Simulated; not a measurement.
# Ir4Er4Si4, PBE: a self-consistent calculation at fixed positions

Program: an electronic-structure code (development build), plane waves with its own PAW datasets. The cell is disordered. It was generated, and needn't be a real material.

## Input

Lengths are in Å, energies in eV and positions fractional. Keys for the starting density, mixing and convergence are left out.

```yaml
crystal:
  lattice:
    - [5.943255, 0.198619, -0.197232]
    - [0.60382, 6.2899, 0.976459]
    - [0.197902, 0.657275, 5.969616]
  atoms:
    - { symbol: Ir, position: [0.896227, 0.887139, 0.929362] }
    - { symbol: Ir, position: [0.732738, 0.23247, 0.186891] }
    - { symbol: Ir, position: [0.912312, 0.545164, 0.263043] }
    - { symbol: Ir, position: [0.599461, 0.195805, 0.72225] }
    - { symbol: Er, position: [0.183312, 0.776296, 0.469511] }
    - { symbol: Er, position: [0.74576, 0.604944, 0.686154] }
    - { symbol: Er, position: [0.372219, 0.835198, 0.930682] }
    - { symbol: Er, position: [0.21747, 0.391579, 0.908874] }
    - { symbol: Si, position: [0.475904, 0.509299, 0.305832] }
    - { symbol: Si, position: [0.376099, 0.129313, 0.306266] }
    - { symbol: Si, position: [0.951341, 0.131534, 0.546944] }
    - { symbol: Si, position: [0.660601, 0.865739, 0.252525] }
kpoints:
  mp_grid: { grid: [3, 3, 3], shift: [0.5, 0.5, 0.0] }
magnetization:
  spin_polarized: false
scf:
  occupations: { method: fermi_dirac }
  lower_state_search: "off"
hamiltonian:
  pseudopotentials: { kind: paw }
  xc: pbe
basis:
  ecutwfc: 420
```

## Result

- Free energy: -98629.9740 eV per cell, -8219.1645 eV per atom (its zero depends on the PAW datasets)
- Energy extrapolated to zero smearing: -98628.9652 eV per cell
- Valence electrons: 172
- k-points at the start of the run: 14
- Spin: not polarised

Electrons near each atom are the smooth valence density's integral over a sphere (radii in Å: Ir 1.40, Er 1.40, Si 1.40). The spheres may overlap, only waves up to 11 Å⁻¹ are summed, and the values aren't ionic charges.

| Atom | Electrons |
|---|---|
| Ir 1 | 16.22 |
| Ir 2 | 16.28 |
| Ir 3 | 16.21 |
| Ir 4 | 16.07 |
| Er 5 | 20.36 |
| Er 6 | 20.27 |
| Er 7 | 20.32 |
| Er 8 | 20.18 |
| Si 9 | 3.63 |
| Si 10 | 3.69 |
| Si 11 | 3.67 |
| Si 12 | 4.15 |

Long-wave Fourier components of the smooth valence density, as its integral over the cell times exp(-iG·r), in electrons:

| h k l | d, Å | Re | Im |
|---|---|---|---|
| 0 1 0 | 6.121 | -10.7 | 18.9 |
| 1 0 0 | 5.903 | 4.80 | 9.41 |
| 0 0 1 | 5.796 | 17.5 | 17.8 |
| 0 1 1 | 4.904 | 1.87 | -7.87 |
| 1 1 0 | 4.543 | 4.02 | 8.91 |
| 1 0 -1 | 4.198 | -8.81 | 8.63 |
| 1 0 1 | 4.075 | -2.89 | -21.9 |
| 1 -1 0 | 4.005 | -27.4 | -18.5 |
| 1 1 1 | 3.920 | -15.7 | -3.42 |
| 0 1 -1 | 3.744 | 13.1 | -11.9 |
| 1 -1 -1 | 3.639 | 9.51 | 7.72 |
| 1 1 -1 | 3.308 | -10.2 | 15.0 |
| 0 2 0 | 3.060 | -21.1 | 12.5 |
| 0 2 1 | 3.060 | 1.62 | 33.3 |

This state isn't known to be the ground state.
